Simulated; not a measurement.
# S4Th2, a composed functional: a self-consistent calculation at fixed positions

Program: an electronic-structure code (development build), plane waves with its own PAW datasets. The cell is a known structure type with other elements put in, then strained and with its atoms displaced. It was generated, and needn't be a real material.

## Input

Lengths are in Å, energies in eV and positions fractional. Keys for the starting density, mixing and convergence are left out.

```yaml
crystal:
  lattice:
    - [2.677673, 4.364232, 0.049436]
    - [-2.588069, 4.3125, 0.036477]
    - [0.016375, 0.062675, 6.625201]
  atoms:
    - { symbol: S, position: [0.055029, 0.926191, 0.007518] }
    - { symbol: S, position: [0.016886, 0.943407, 0.527539] }
    - { symbol: Th, position: [0.324164, 0.323349, 0.232509] }
    - { symbol: Th, position: [0.651763, 0.610396, 0.738173] }
    - { symbol: S, position: [0.362246, 0.30146, 0.750676] }
    - { symbol: S, position: [0.64418, 0.696473, 0.268005] }
kpoints:
  mp_grid: { grid: [4, 4, 3], shift: [0.0, 0.0, 0.5] }
magnetization:
  spin_polarized: false
scf:
  occupations: { method: fermi_dirac }
  lower_state_search: "off"
hamiltonian:
  pseudopotentials: { kind: paw }
  xc: { exchange: r2scan, correlation: pbesol }
basis:
  ecutwfc: 500
```

## Result

- Free energy: -30165.5088 eV per cell, -5027.5848 eV per atom (its zero depends on the PAW datasets)
- Energy extrapolated to zero smearing: -30165.5036 eV per cell
- Valence electrons: 48
- k-points at the start of the run: 26
- Spin: not polarised

Electrons near each atom are the smooth valence density's integral over a sphere (radii in Å: S 1.32, Th 1.40). The spheres may overlap, only waves up to 11 Å⁻¹ are summed, and the values aren't ionic charges.

| Atom | Electrons |
|---|---|
| S 1 | 5.27 |
| S 2 | 5.25 |
| Th 3 | 8.27 |
| Th 4 | 8.33 |
| S 5 | 5.47 |
| S 6 | 5.40 |

Long-wave Fourier components of the smooth valence density, as its integral over the cell times exp(-iG·r), in electrons:

| h k l | d, Å | Re | Im |
|---|---|---|---|
| 0 0 1 | 6.624 | -0.20 | 0.73 |
| 1 0 0 | 4.541 | -3.96 | -2.41 |
| 0 1 0 | 4.461 | -2.89 | 1.80 |
| 1 1 0 | 4.337 | -0.36 | 0.31 |
| 1 0 1 | 3.771 | -3.53 | -2.63 |
| 1 0 -1 | 3.721 | 3.56 | -1.66 |
| 0 1 1 | 3.711 | -1.35 | -2.08 |
| 0 1 -1 | 3.690 | 1.47 | 0.43 |
| 1 1 1 | 3.661 | 3.15 | 4.05 |
| 1 1 -1 | 3.597 | -3.02 | -2.39 |
| 0 0 2 | 3.312 | -9.20 | -2.32 |
| 1 0 2 | 2.694 | 9.11 | -1.47 |
| 0 1 2 | 2.667 | 8.29 | 2.03 |
| 1 0 -2 | 2.658 | 10.3 | -0.04 |

This state isn't known to be the ground state.
